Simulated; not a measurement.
# Pt4Si4Nd2, PBE: a self-consistent calculation at fixed positions

Program: an electronic-structure code (development build), plane waves with its own PAW datasets. The cell matches entry 1538221 of the Crystallography Open Database, at 1.043 times its volume per atom.

## Input

Lengths are in Å, energies in eV and positions fractional. Keys for the starting density, mixing and convergence are left out.

```yaml
crystal:
  lattice:
    - [-2.14627909, 2.14627909, 4.95915707]
    - [4.29255817, -4.29255817, 9.91831413]
    - [2.14627909, 2.14627909, -4.95915707]
  atoms:
    - { symbol: Pt, position: [0.75, 0.125, 0.5] }
    - { symbol: Pt, position: [0.75, 0.625, 0.5] }
    - { symbol: Pt, position: [0.25, 0.375, 0.5] }
    - { symbol: Pt, position: [0.25, 0.875, 0.5] }
    - { symbol: Si, position: [0.375, 0.1875, 0.0] }
    - { symbol: Si, position: [0.375, 0.6875, 0.0] }
    - { symbol: Si, position: [0.625, 0.3125, 0.0] }
    - { symbol: Si, position: [0.625, 0.8125, 0.0] }
    - { symbol: Nd, position: [0.0, 0.0, 0.0] }
    - { symbol: Nd, position: [0.0, 0.5, 0.0] }
kpoints:
  mp_grid: { grid: [5, 3, 6], shift: [0.5, 0.5, 0.5] }
magnetization:
  spin_polarized: true
scf:
  occupations: { method: fermi_dirac }
hamiltonian:
  pseudopotentials: { kind: paw }
  xc: pbe
basis:
  ecutwfc: 420
```

## Result

- Free energy: -67307.2651 eV per cell, -6730.7265 eV per atom (its zero depends on the PAW datasets)
- Energy extrapolated to zero smearing: -67307.0884 eV per cell
- Valence electrons: 116
- k-points at the start of the run: 45
- Spin: collinear
- Total spin moment of the cell: about 6.8 μB

Electrons near each atom are the smooth valence density's integral over a sphere (radii in Å: Pt 1.40, Si 1.40, Nd 1.40). The spheres may overlap, only waves up to 11 Å⁻¹ are summed, and the values aren't ionic charges. The spin moments are the program's own, from other spheres that don't overlap.

| Atom | Electrons | Spin moment, μB |
|---|---|---|
| Pt 1 | 17.17 | 0.00 |
| Pt 2 | 17.17 | 0.00 |
| Pt 3 | 17.17 | 0.00 |
| Pt 4 | 17.17 | 0.00 |
| Si 5 | 3.68 | 0.00 |
| Si 6 | 3.68 | 0.00 |
| Si 7 | 3.68 | 0.00 |
| Si 8 | 3.68 | 0.00 |
| Nd 9 | 11.52 | 3.27 |
| Nd 10 | 11.52 | 3.27 |

Long-wave Fourier components of the smooth valence density, as its integral over the cell times exp(-iG·r), in electrons:

| h k l | d, Å | Re | Im |
|---|---|---|---|
| 1 2 -1 | 4.959 | -38.7 | 0.00 |
| 1 0 0 | 3.939 | 12.0 | 0.00 |
| 0 2 -1 | 3.939 | 12.0 | 0.00 |
| 1 0 -1 | 3.939 | 12.0 | 0.00 |
| 0 2 0 | 3.939 | 12.0 | 0.00 |
| 0 0 1 | 3.035 | -26.3 | 0.00 |
| 1 -2 0 | 3.035 | -26.4 | 0.00 |
| 2 2 -2 | 2.619 | 12.6 | 0.00 |
| 2 2 -1 | 2.619 | 12.6 | 0.00 |
| 1 4 -2 | 2.619 | 12.6 | 0.00 |
| 1 4 -1 | 2.619 | 12.6 | 0.00 |
| 2 0 -1 | 2.589 | 47.8 | 0.00 |
| 1 2 -2 | 2.589 | 47.8 | 0.00 |
| 0 4 -1 | 2.589 | 47.8 | 0.00 |

This state isn't known to be the ground state. An open f shell has many self-consistent states, and a run often ends in a higher one.
